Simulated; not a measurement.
# Ge2Ir2Sn2, r2SCAN: a self-consistent calculation at fixed positions

Program: an electronic-structure code (development build), plane waves with its own PAW datasets. The cell is a known structure type with other elements put in, at an estimated volume. It was generated, and needn't be a real material.

## Input

Lengths are in Å, energies in eV and positions fractional. Keys for the starting density, mixing and convergence are left out.

```yaml
crystal:
  lattice:
    - [2.21124821, 3.82999212, 0.0]
    - [-2.21124821, 3.82999212, 0.0]
    - [0.0, 0.0, 7.11176237]
  atoms:
    - { symbol: Ge, position: [0.0, 0.0, 0.25] }
    - { symbol: Ge, position: [0.0, 0.0, 0.75] }
    - { symbol: Ir, position: [0.3333, 0.3334, 0.0619] }
    - { symbol: Ir, position: [0.6666, 0.6667, 0.5619] }
    - { symbol: Sn, position: [0.3333, 0.3334, 0.4778] }
    - { symbol: Sn, position: [0.6666, 0.6667, 0.9778] }
kpoints:
  mp_grid: { grid: [5, 5, 3], shift: [0.0, 0.0, 0.5] }
magnetization:
  spin_polarized: false
scf:
  occupations: { method: fermi_dirac }
  lower_state_search: "off"
hamiltonian:
  pseudopotentials: { kind: paw }
  xc: r2scan
basis:
  ecutwfc: 500
```

## Result

- Free energy: -44578.7648 eV per cell, -7429.7941 eV per atom (its zero depends on the PAW datasets)
- Energy extrapolated to zero smearing: -44578.7158 eV per cell
- Valence electrons: 90
- k-points at the start of the run: 24
- Spin: not polarised

Electrons near each atom are the smooth valence density's integral over a sphere (radii in Å: Ge 1.40, Ir 1.40, Sn 1.40). The spheres may overlap, only waves up to 11 Å⁻¹ are summed, and the values aren't ionic charges.

| Atom | Electrons |
|---|---|
| Ge 1 | 12.65 |
| Ge 2 | 12.65 |
| Ir 3 | 16.02 |
| Ir 4 | 16.02 |
| Sn 5 | 12.41 |
| Sn 6 | 12.41 |

Long-wave Fourier components of the smooth valence density, as its integral over the cell times exp(-iG·r), in electrons:

| h k l | d, Å | Re | Im |
|---|---|---|---|
| 0 1 0 | 3.830 | -0.25 | 0.01 |
| 1 0 0 | 3.830 | -0.25 | -0.01 |
| 1 1 0 | 3.830 | -0.23 | 0.00 |
| 0 0 2 | 3.556 | 13.3 | -11.1 |
| 0 1 1 | 3.372 | -9.47 | -2.53 |
| 0 1 -1 | 3.372 | 9.47 | -2.54 |
| 1 0 1 | 3.372 | -9.47 | -2.54 |
| 1 0 -1 | 3.372 | 9.47 | -2.53 |
| 1 1 1 | 3.372 | 9.47 | 2.54 |
| 1 1 -1 | 3.372 | -9.47 | 2.54 |
| 0 1 2 | 2.606 | -30.6 | 4.08 |
| 0 1 -2 | 2.606 | -30.6 | -4.07 |
| 1 0 2 | 2.606 | -30.6 | 4.07 |
| 1 0 -2 | 2.606 | -30.6 | -4.08 |

This state isn't known to be the ground state.
